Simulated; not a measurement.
# Ru2, PBE: a self-consistent calculation at fixed positions

Program: an electronic-structure code (development build), plane waves with its own PAW datasets. The system is an isolated atom, molecule or cluster in a periodic box.

## Input

Lengths are in Å, energies in eV and positions fractional. Keys for the starting density, mixing and convergence are left out.

```yaml
crystal:
  lattice:
    - [13.604315, 0.0, 0.0]
    - [0.0, 12.067716, 0.0]
    - [0.0, 0.0, 10.945289]
  atoms:
    - { symbol: Ru, position: [0.447345, 0.213229, 0.288895] }
    - { symbol: Ru, position: [0.672791, 0.423427, 0.235449] }
kpoints:
  mp_grid: { grid: [1, 1, 1], shift: [0.0, 0.0, 0.0] }
magnetization:
  spin_polarized: false
scf:
  occupations: { method: fermi_dirac }
  lower_state_search: "off"
hamiltonian:
  pseudopotentials: { kind: paw }
  xc: pbe
basis:
  ecutwfc: 420
```

## Result

- Free energy: -11741.6192 eV per cell, -5870.8096 eV per atom (its zero depends on the PAW datasets)
- Energy extrapolated to zero smearing: -11741.0486 eV per cell
- Valence electrons: 32
- k-points at the start of the run: 1
- Spin: not polarised

Electrons near each atom are the smooth valence density's integral over a sphere (radii in Å: Ru 1.40). The spheres may overlap, only waves up to 11 Å⁻¹ are summed, and the values aren't ionic charges.

| Atom | Electrons |
|---|---|
| Ru 1 | 14.52 |
| Ru 2 | 14.52 |

Long-wave Fourier components of the smooth valence density, as its integral over the cell times exp(-iG·r), in electrons:

| h k l | d, Å | Re | Im |
|---|---|---|---|
| 1 0 0 | 13.604 | -22.0 | 8.72 |
| 0 1 0 | 12.068 | -10.2 | -22.2 |
| 0 0 1 | 10.945 | -2.31 | -30.1 |
| 1 1 0 | 9.028 | 4.47 | 4.28 |
| 1 -1 0 | 9.028 | 1.55 | -29.9 |
| 1 0 1 | 8.528 | 11.2 | 23.0 |
| 1 0 -1 | 8.528 | -5.67 | -18.3 |
| 0 1 1 | 8.107 | -22.8 | 12.6 |
| 0 1 -1 | 8.107 | 18.8 | -6.92 |
| 1 1 1 | 6.964 | 6.67 | -8.12 |
| 1 1 -1 | 6.964 | -0.86 | 0.77 |
| 1 -1 1 | 6.964 | -28.6 | 0.70 |
| 1 -1 -1 | 6.964 | 27.9 | 3.60 |
| 2 0 0 | 6.802 | 3.31 | -3.11 |

This state isn't known to be the ground state.
